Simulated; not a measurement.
# Tl2F6NaZr, PBE: a self-consistent calculation at fixed positions

Program: an electronic-structure code (development build), plane waves with its own PAW datasets. The cell is a known structure type with other elements put in, at an estimated volume. It was generated, and needn't be a real material.

## Input

Lengths are in Å, energies in eV and positions fractional. Keys for the starting density, mixing and convergence are left out.

```yaml
crystal:
  lattice:
    - [0.0, 4.391569, 4.391569]
    - [4.391569, 0.0, 4.391569]
    - [4.391569, 4.391569, 0.0]
  atoms:
    - { symbol: Tl, position: [0.25, 0.25, 0.25] }
    - { symbol: Tl, position: [0.75, 0.75, 0.75] }
    - { symbol: F, position: [0.765, 0.235, 0.235] }
    - { symbol: F, position: [0.235, 0.765, 0.235] }
    - { symbol: F, position: [0.235, 0.765, 0.765] }
    - { symbol: F, position: [0.765, 0.235, 0.765] }
    - { symbol: F, position: [0.235, 0.235, 0.765] }
    - { symbol: F, position: [0.765, 0.765, 0.235] }
    - { symbol: Na, position: [0.5, 0.5, 0.5] }
    - { symbol: Zr, position: [0.0, 0.0, 0.0] }
kpoints:
  mp_grid: { grid: [4, 4, 4], shift: [0.0, 0.0, 0.0] }
magnetization:
  spin_polarized: false
scf:
  occupations: { method: fermi_dirac }
  lower_state_search: "off"
hamiltonian:
  pseudopotentials: { kind: paw }
  xc: pbe
basis:
  ecutwfc: 420
```

## Result

- Free energy: -33418.7044 eV per cell, -3341.8704 eV per atom (its zero depends on the PAW datasets)
- Energy extrapolated to zero smearing: -33418.6280 eV per cell
- Valence electrons: 89
- k-points at the start of the run: 8
- Spin: not polarised

Electrons near each atom are the smooth valence density's integral over a sphere (radii in Å: Tl 1.40, F 0.96, Na 1.40, Zr 1.40). The spheres may overlap, only waves up to 11 Å⁻¹ are summed, and the values aren't ionic charges.

| Atom | Electrons |
|---|---|
| Tl 1 | 11.15 |
| Tl 2 | 11.15 |
| F 3 | 6.71 |
| F 4 | 6.71 |
| F 5 | 6.71 |
| F 6 | 6.71 |
| F 7 | 6.71 |
| F 8 | 6.71 |
| Na 9 | 8.36 |
| Zr 10 | 10.30 |

Long-wave Fourier components of the smooth valence density, as its integral over the cell times exp(-iG·r), in electrons:

| h k l | d, Å | Re | Im |
|---|---|---|---|
| 0 0 1 | 5.071 | 4.59 | 0.00 |
| 0 1 0 | 5.071 | 4.59 | 0.00 |
| 1 0 0 | 5.071 | 4.59 | 0.00 |
| 1 1 1 | 5.071 | 4.59 | 0.00 |
| 0 1 1 | 4.392 | 9.70 | 0.00 |
| 1 0 1 | 4.392 | 9.70 | 0.00 |
| 1 1 0 | 4.392 | 9.70 | 0.00 |
| 0 1 -1 | 3.105 | 16.3 | 0.00 |
| 1 0 -1 | 3.105 | 16.3 | 0.00 |
| 1 1 2 | 3.105 | 16.3 | 0.00 |
| 1 2 1 | 3.105 | 16.3 | 0.00 |
| 1 -1 0 | 3.105 | 16.3 | 0.00 |
| 2 1 1 | 3.105 | 16.3 | 0.00 |
| 0 1 2 | 2.648 | -2.21 | 0.00 |

This state isn't known to be the ground state.
